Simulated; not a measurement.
# W2O4, a composed functional: a self-consistent calculation at fixed positions

Program: an electronic-structure code (development build), plane waves with its own PAW datasets. The cell is a known structure type with other elements put in, at an estimated volume. It was generated, and needn't be a real material.

## Input

Lengths are in Å, energies in eV and positions fractional. Keys for the starting density, mixing and convergence are left out.

```yaml
crystal:
  lattice:
    - [0.0, 3.87687922, 0.0]
    - [3.87687922, 0.0, 0.0]
    - [1.93843911, 1.93843911, -4.89909481]
  atoms:
    - { symbol: W, position: [0.0, 0.0, 0.0], spin: 1.0 }
    - { symbol: W, position: [0.75, 0.25, 0.5], spin: 1.0 }
    - { symbol: O, position: [0.2076, 0.2076, 0.5848] }
    - { symbol: O, position: [0.9576, 0.4576, 0.0848] }
    - { symbol: O, position: [0.5424, 0.0424, 0.9152] }
    - { symbol: O, position: [0.7924, 0.7924, 0.4152] }
kpoints:
  mp_grid: { grid: [5, 5, 4], shift: [0, 0, 0] }
magnetization:
  spin_polarized: true
scf:
  occupations: { method: cold, width: 0.2776 }
hamiltonian:
  pseudopotentials: { kind: paw }
  xc:
    exchange: pbe
    correlation: pbe
    exx: [{ coeff: 0.218, omega: 0.547 }, { coeff: 0.096 }]
basis:
  ecutwfc: 420
```

## Result

- Free energy: -23037.0625 eV per cell, -3839.5104 eV per atom (its zero depends on the PAW datasets)
- Energy extrapolated to zero smearing: -23037.0785 eV per cell
- Valence electrons: 52
- k-points at the start of the run: 33
- Spin: collinear
- Total spin moment of the cell: about 4.0 μB

Electrons near each atom are the smooth valence density's integral over a sphere (radii in Å: W 1.40, O 0.95). The spheres may overlap, only waves up to 11 Å⁻¹ are summed, and the values aren't ionic charges. The spin moments are the program's own, from other spheres that don't overlap.

| Atom | Electrons | Spin moment, μB |
|---|---|---|
| W 1 | 13.08 | 0.94 |
| W 2 | 13.08 | 0.94 |
| O 3 | 5.88 | 0.04 |
| O 4 | 5.88 | 0.04 |
| O 5 | 5.88 | 0.04 |
| O 6 | 5.88 | 0.04 |

Long-wave Fourier components of the smooth valence density, as its integral over the cell times exp(-iG·r), in electrons:

| h k l | d, Å | Re | Im |
|---|---|---|---|
| 0 1 0 | 3.605 | 11.2 | -11.2 |
| 1 0 0 | 3.605 | 11.2 | 11.2 |
| 0 1 1 | 3.605 | 11.2 | 11.2 |
| 1 0 1 | 3.605 | 11.2 | -11.2 |
| 0 1 2 | 2.498 | 0.12 | -0.12 |
| 0 1 -1 | 2.498 | 0.12 | 0.12 |
| 1 0 -1 | 2.498 | 0.12 | -0.12 |
| 1 0 2 | 2.498 | 0.12 | 0.12 |
| 0 0 2 | 2.450 | 18.6 | 0.00 |
| 1 1 0 | 2.392 | -2.02 | 0.00 |
| 1 1 2 | 2.392 | -2.02 | 0.00 |
| 1 -1 1 | 2.392 | -2.02 | 0.00 |
| 1 -1 -1 | 2.392 | -2.02 | 0.00 |
| 0 2 1 | 1.938 | 19.2 | 0.00 |

This state isn't known to be the ground state.
